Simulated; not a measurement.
# NbN, r2SCAN: a self-consistent calculation at fixed positions

Program: an electronic-structure code (development build), plane waves with its own PAW datasets. The cell is a known structure type with other elements put in, at an estimated volume. It was generated, and needn't be a real material.

## Input

Lengths are in Å, energies in eV and positions fractional. Keys for the starting density, mixing and convergence are left out.

```yaml
crystal:
  lattice:
    - [0.0, 2.152806, 2.152806]
    - [2.152806, 0.0, 2.152806]
    - [2.152806, 2.152806, 0.0]
  atoms:
    - { symbol: Nb, position: [0.0, 0.0, 0.0] }
    - { symbol: "N", position: [0.5, 0.5, 0.5] }
kpoints:
  mp_grid: { grid: [7, 7, 7], shift: [0.0, 0.0, 0.0] }
magnetization:
  spin_polarized: false
scf:
  occupations: { method: gaussian, width: 0.0615 }
  lower_state_search: "off"
hamiltonian:
  pseudopotentials: { kind: paw }
  xc: r2scan
basis:
  ecutwfc: 500
```

## Result

- Free energy: -4950.5484 eV per cell, -2475.2742 eV per atom (its zero depends on the PAW datasets)
- Energy extrapolated to zero smearing: -4950.5465 eV per cell
- Valence electrons: 18
- k-points at the start of the run: 20
- Spin: not polarised

Electrons near each atom are the smooth valence density's integral over a sphere (radii in Å: Nb 1.40, N 1.02). The spheres may overlap, only waves up to 11 Å⁻¹ are summed, and the values aren't ionic charges.

| Atom | Electrons |
|---|---|
| Nb 1 | 11.97 |
| N 2 | 5.24 |

Long-wave Fourier components of the smooth valence density, as its integral over the cell times exp(-iG·r), in electrons:

| h k l | d, Å | Re | Im |
|---|---|---|---|
| 0 0 1 | 2.486 | 2.47 | 0.00 |
| 0 1 0 | 2.486 | 2.47 | 0.00 |
| 1 0 0 | 2.486 | 2.47 | 0.00 |
| 1 1 1 | 2.486 | 2.47 | 0.00 |
| 0 1 1 | 2.153 | 6.64 | 0.00 |
| 1 0 1 | 2.153 | 6.64 | 0.00 |
| 1 1 0 | 2.153 | 6.64 | 0.00 |
| 0 1 -1 | 1.522 | 2.97 | 0.00 |
| 1 0 -1 | 1.522 | 2.97 | 0.00 |
| 1 1 2 | 1.522 | 2.97 | 0.00 |
| 1 2 1 | 1.522 | 2.97 | 0.00 |
| 1 -1 0 | 1.522 | 2.97 | 0.00 |
| 2 1 1 | 1.522 | 2.97 | 0.00 |
| 1 1 -1 | 1.298 | 0.36 | 0.00 |

This state isn't known to be the ground state.
